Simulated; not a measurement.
# NaWO3, PBE +U with spin-orbit coupling: a self-consistent calculation at fixed positions

Program: an electronic-structure code (development build), plane waves with its own PAW datasets. The cell is strained, with displaced atoms. It was generated, and needn't be a real material.

## Input

Lengths are in Å, energies in eV and positions fractional. Keys for the starting density, mixing and convergence are left out.

```yaml
crystal:
  lattice:
    - [4.06784, 0.038322, -0.044043]
    - [0.038322, 3.658833, -0.005789]
    - [-0.044043, -0.005789, 3.91905]
  atoms:
    - { symbol: Na, position: [0.013073, 0.973757, 0.012301] }
    - { symbol: W, position: [0.501701, 0.488204, 0.517961] }
    - { symbol: O, position: [0.519232, 0.51883, 0.967988] }
    - { symbol: O, position: [0.982883, 0.505486, 0.486153] }
    - { symbol: O, position: [0.4925, 0.965201, 0.498316] }
kpoints:
  mp_grid: { grid: [5, 5, 5], shift: [0.5, 0.5, 0.0] }
magnetization:
  noncollinear: true
  spin_orbit: true
scf:
  occupations: { method: fermi_dirac }
hamiltonian:
  pseudopotentials: { kind: paw_fr }
  xc: pbe
  hubbard:
    projectors: all-electron-ortho-atomic
    sites: [{ species: W, l: d, u_eff: 2.22 }]
basis:
  ecutwfc: 420
```

## Result

- Free energy: -13597.5121 eV per cell, -2719.5024 eV per atom (its zero depends on the PAW datasets)
- Energy extrapolated to zero smearing: -13597.4887 eV per cell
- Valence electrons: 41
- k-points at the start of the run: 63
- Spin: spinor wavefunctions, with every site's spin moment under 0.01 μB

Electrons near each atom are the smooth valence density's integral over a sphere (radii in Å: Na 1.40, W 1.40, O 0.95). The spheres may overlap, only waves up to 11 Å⁻¹ are summed, and the values aren't ionic charges.

| Atom | Electrons |
|---|---|
| Na 1 | 8.25 |
| W 2 | 13.84 |
| O 3 | 5.86 |
| O 4 | 5.73 |
| O 5 | 5.99 |

Eigenvalues of the Hubbard occupation matrices (spin and orbital together):

- W 2 5d: 0.34 0.34 0.36 0.36 0.37 0.37 0.47 0.47 0.48 0.48

Long-wave Fourier components of the smooth valence density, as the integral over the cell of the density times exp(-iG·r), in electrons:

| h k l | d, Å | Re | Im |
|---|---|---|---|
| 1 0 0 | 4.066 | -7.13 | 0.44 |
| 0 0 1 | 3.918 | -7.02 | 0.99 |
| 0 1 0 | 3.658 | -6.67 | 2.39 |
| 1 0 -1 | 2.853 | 9.11 | 2.14 |
| 1 0 1 | 2.791 | 8.72 | -2.81 |
| 1 1 0 | 2.747 | 8.63 | -1.50 |
| 1 -1 0 | 2.693 | 8.36 | -1.98 |
| 0 1 -1 | 2.678 | 8.39 | 2.67 |
| 0 1 1 | 2.670 | 8.48 | -0.80 |
| 1 1 -1 | 2.267 | 11.0 | -0.61 |
| 1 -1 -1 | 2.233 | 11.2 | -2.29 |
| 1 1 1 | 2.232 | 11.2 | 1.71 |
| 1 -1 1 | 2.207 | 10.9 | 0.04 |
| 2 0 0 | 2.033 | 18.6 | -0.74 |

This state isn't known to be the ground state.
